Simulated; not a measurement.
# Be2Pd2, r2SCAN: a self-consistent calculation at fixed positions

Program: an electronic-structure code (development build), plane waves with its own PAW datasets. The cell is strained, with displaced atoms. It was generated, and needn't be a real material.

## Input

Lengths are in Å, energies in eV and positions fractional. Keys for the starting density, mixing and convergence are left out.

```yaml
crystal:
  lattice:
    - [2.73169, -0.024239, -2.721523]
    - [-0.025783, 2.717841, -0.001544]
    - [2.705469, -0.027326, 2.695302]
  atoms:
    - { symbol: Be, position: [0.009059, 0.995093, 0.998446] }
    - { symbol: Be, position: [0.503523, 0.988443, 0.499593] }
    - { symbol: Pd, position: [0.983991, 0.506878, 0.493028] }
    - { symbol: Pd, position: [0.512454, 0.508594, 0.011602] }
kpoints:
  mp_grid: { grid: [5, 7, 5], shift: [0.5, 0.5, 0.5] }
magnetization:
  spin_polarized: false
scf:
  occupations: { method: fermi_dirac }
  lower_state_search: "off"
hamiltonian:
  pseudopotentials: { kind: paw }
  xc: r2scan
basis:
  ecutwfc: 500
```

## Result

- Free energy: -14160.0388 eV per cell, -3540.0097 eV per atom (its zero depends on the PAW datasets)
- Energy extrapolated to zero smearing: -14160.0200 eV per cell
- Valence electrons: 40
- k-points at the start of the run: 88
- Spin: not polarised

Electrons near each atom are the smooth valence density's integral over a sphere (radii in Å: Be 1.31, Pd 1.40). The spheres may overlap, only waves up to 11 Å⁻¹ are summed, and the values aren't ionic charges.

| Atom | Electrons |
|---|---|
| Be 1 | 2.57 |
| Be 2 | 2.60 |
| Pd 3 | 17.86 |
| Pd 4 | 17.86 |

Long-wave Fourier components of the smooth valence density, as its integral over the cell times exp(-iG·r), in electrons:

| h k l | d, Å | Re | Im |
|---|---|---|---|
| 1 0 0 | 3.856 | -0.03 | 2.42 |
| 0 0 1 | 3.819 | -0.02 | -1.59 |
| 1 0 1 | 2.718 | -20.3 | 0.04 |
| 0 1 0 | 2.717 | -20.5 | 1.11 |
| 1 0 -1 | 2.708 | -20.4 | -0.60 |
| 1 -1 0 | 2.235 | 0.09 | -1.43 |
| 0 1 -1 | 2.229 | -0.03 | -0.91 |
| 1 1 0 | 2.208 | -0.06 | -1.61 |
| 0 1 1 | 2.199 | 0.07 | 1.06 |
| 1 -1 1 | 1.940 | 13.9 | 0.62 |
| 2 0 0 | 1.928 | 13.7 | 0.30 |
| 1 1 -1 | 1.919 | 13.8 | -0.31 |
| 1 -1 -1 | 1.917 | 13.7 | 1.01 |
| 0 0 2 | 1.909 | 13.6 | -0.39 |

This state isn't known to be the ground state.
